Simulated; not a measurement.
# O2, PBE: a self-consistent calculation at fixed positions

Program: an electronic-structure code (development build), plane waves with its own PAW datasets. The system is an isolated atom, molecule or cluster in a periodic box.

## Input

Lengths are in Å, energies in eV and positions fractional. Keys for the starting density, mixing and convergence are left out.

```yaml
crystal:
  lattice:
    - [8.105234, 0.0, 0.0]
    - [0.0, 7.859818, 0.0]
    - [0.0, 0.0, 9.780806]
  atoms:
    - { symbol: O, position: [0.119239, 0.379946, 0.424622] }
    - { symbol: O, position: [0.915983, 0.329035, 0.399768] }
kpoints:
  mp_grid: { grid: [1, 1, 1], shift: [0.0, 0.0, 0.0] }
magnetization:
  spin_polarized: false
scf:
  occupations: { method: fermi_dirac }
  lower_state_search: "off"
hamiltonian:
  pseudopotentials: { kind: paw }
  xc: pbe
basis:
  ecutwfc: 420
```

## Result

- Free energy: -1125.8365 eV per cell, -562.9183 eV per atom (its zero depends on the PAW datasets)
- Energy extrapolated to zero smearing: -1125.6979 eV per cell
- Valence electrons: 12
- k-points at the start of the run: 1
- Spin: not polarised

Electrons near each atom are the smooth valence density's integral over a sphere (radii in Å: O 0.95). The spheres may overlap, only waves up to 11 Å⁻¹ are summed, and the values aren't ionic charges.

| Atom | Electrons |
|---|---|
| O 1 | 5.09 |
| O 2 | 5.09 |

Long-wave Fourier components of the smooth valence density, as its integral over the cell times exp(-iG·r), in electrons:

| h k l | d, Å | Re | Im |
|---|---|---|---|
| 0 0 1 | 9.781 | -9.81 | -6.04 |
| 1 0 0 | 8.105 | 9.12 | -1.01 |
| 0 1 0 | 7.860 | -6.82 | -8.85 |
| 1 0 1 | 6.241 | -7.51 | -3.55 |
| 1 0 -1 | 6.241 | -7.34 | 5.73 |
| 0 1 1 | 6.127 | 1.11 | 10.6 |
| 0 1 -1 | 6.127 | 10.2 | 3.86 |
| 1 1 0 | 5.643 | -5.24 | -5.43 |
| 1 -1 0 | 5.643 | -4.96 | 8.17 |
| 0 0 2 | 4.890 | 4.61 | 9.13 |
| 1 1 1 | 4.888 | 1.43 | 6.53 |
| 1 1 -1 | 4.888 | 7.58 | 1.95 |
| 1 -1 1 | 4.888 | 7.86 | -4.02 |
| 1 -1 -1 | 4.888 | -0.06 | -9.55 |

This state isn't known to be the ground state.
